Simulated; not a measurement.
# O4Bi2IEr, r2SCAN +U: a self-consistent calculation at fixed positions

Program: an electronic-structure code (development build), plane waves with its own PAW datasets. The cell is strained, with displaced atoms. It was generated, and needn't be a real material.

## Input

Lengths are in Å, energies in eV and positions fractional. Keys for the starting density, mixing and convergence are left out.

```yaml
crystal:
  lattice:
    - [3.798146, -0.045558, -0.018739]
    - [-0.045558, 3.638202, 0.057566]
    - [-0.046028, 0.1414, 9.591955]
  atoms:
    - { symbol: O, position: [0.98359, 0.469035, 0.155156] }
    - { symbol: O, position: [0.489499, 0.985776, 0.136436] }
    - { symbol: O, position: [0.96685, 0.51191, 0.864717] }
    - { symbol: O, position: [0.493942, 0.029622, 0.866982] }
    - { symbol: Bi, position: [0.512697, 0.509978, 0.257567] }
    - { symbol: Bi, position: [0.541019, 0.483745, 0.751579] }
    - { symbol: I, position: [0.960347, 0.951821, 0.484021] }
    - { symbol: Er, position: [0.976083, 0.968483, 0.997748], spin: 2.25 }
kpoints:
  mp_grid: { grid: [5, 5, 2], shift: [0.5, 0.0, 0.0] }
magnetization:
  spin_polarized: true
scf:
  occupations: { method: gaussian, width: 0.0267 }
hamiltonian:
  pseudopotentials: { kind: paw }
  xc: r2scan
  hubbard:
    projectors: all-electron-ortho-atomic
    sites:
      - { species: Er, l: f, u_eff: 3.03 }
      - { species: O, l: p, u_eff: 0.0 }
    v: [{ species: [Er, O], l: [f, p], v: 1.2, r_cut: 2.55 }]
basis:
  ecutwfc: 500
```

## Result

- Free energy: -46728.2541 eV per cell, -5841.0318 eV per atom (its zero depends on the PAW datasets)
- Energy extrapolated to zero smearing: -46728.2541 eV per cell
- Valence electrons: 93
- k-points at the start of the run: 26
- Spin: collinear
- Total spin moment of the cell: about 3.0 μB

Electrons near each atom are the smooth valence density's integral over a sphere (radii in Å: O 0.95, Bi 1.40, I 1.40, Er 1.40). The spheres may overlap, only waves up to 11 Å⁻¹ are summed, and the values aren't ionic charges. The spin moments are the program's own, from other spheres that don't overlap.

| Atom | Electrons | Spin moment, μB |
|---|---|---|
| O 1 | 5.82 | 0.00 |
| O 2 | 5.82 | 0.01 |
| O 3 | 5.90 | 0.00 |
| O 4 | 5.87 | 0.00 |
| Bi 5 | 12.99 | 0.00 |
| Bi 6 | 13.14 | 0.00 |
| I 7 | 15.19 | 0.00 |
| Er 8 | 20.11 | 2.94 |

Long-wave Fourier components of the smooth valence density, as its integral over the cell times exp(-iG·r), in electrons:

| h k l | d, Å | Re | Im |
|---|---|---|---|
| 0 0 1 | 9.588 | 19.2 | -1.90 |
| 0 0 2 | 4.794 | 5.14 | 4.82 |
| 1 0 0 | 3.797 | 8.93 | 9.65 |
| 0 1 0 | 3.636 | 8.44 | 5.25 |
| 1 0 -1 | 3.542 | 6.26 | 1.20 |
| 1 0 1 | 3.519 | 2.72 | -0.83 |
| 0 1 1 | 3.435 | 7.22 | -1.57 |
| 0 1 -1 | 3.366 | 4.00 | -0.28 |
| 0 0 3 | 3.196 | -10.5 | -0.75 |
| 1 0 -2 | 2.990 | 39.4 | 0.22 |
| 1 0 2 | 2.963 | 36.5 | 3.46 |
| 0 1 2 | 2.940 | 39.2 | 7.31 |
| 0 1 -2 | 2.856 | 39.3 | 5.15 |
| 1 -1 0 | 2.659 | 19.1 | -5.24 |

This state isn't known to be the ground state. An open f shell has many self-consistent states, and a run often ends in a higher one.
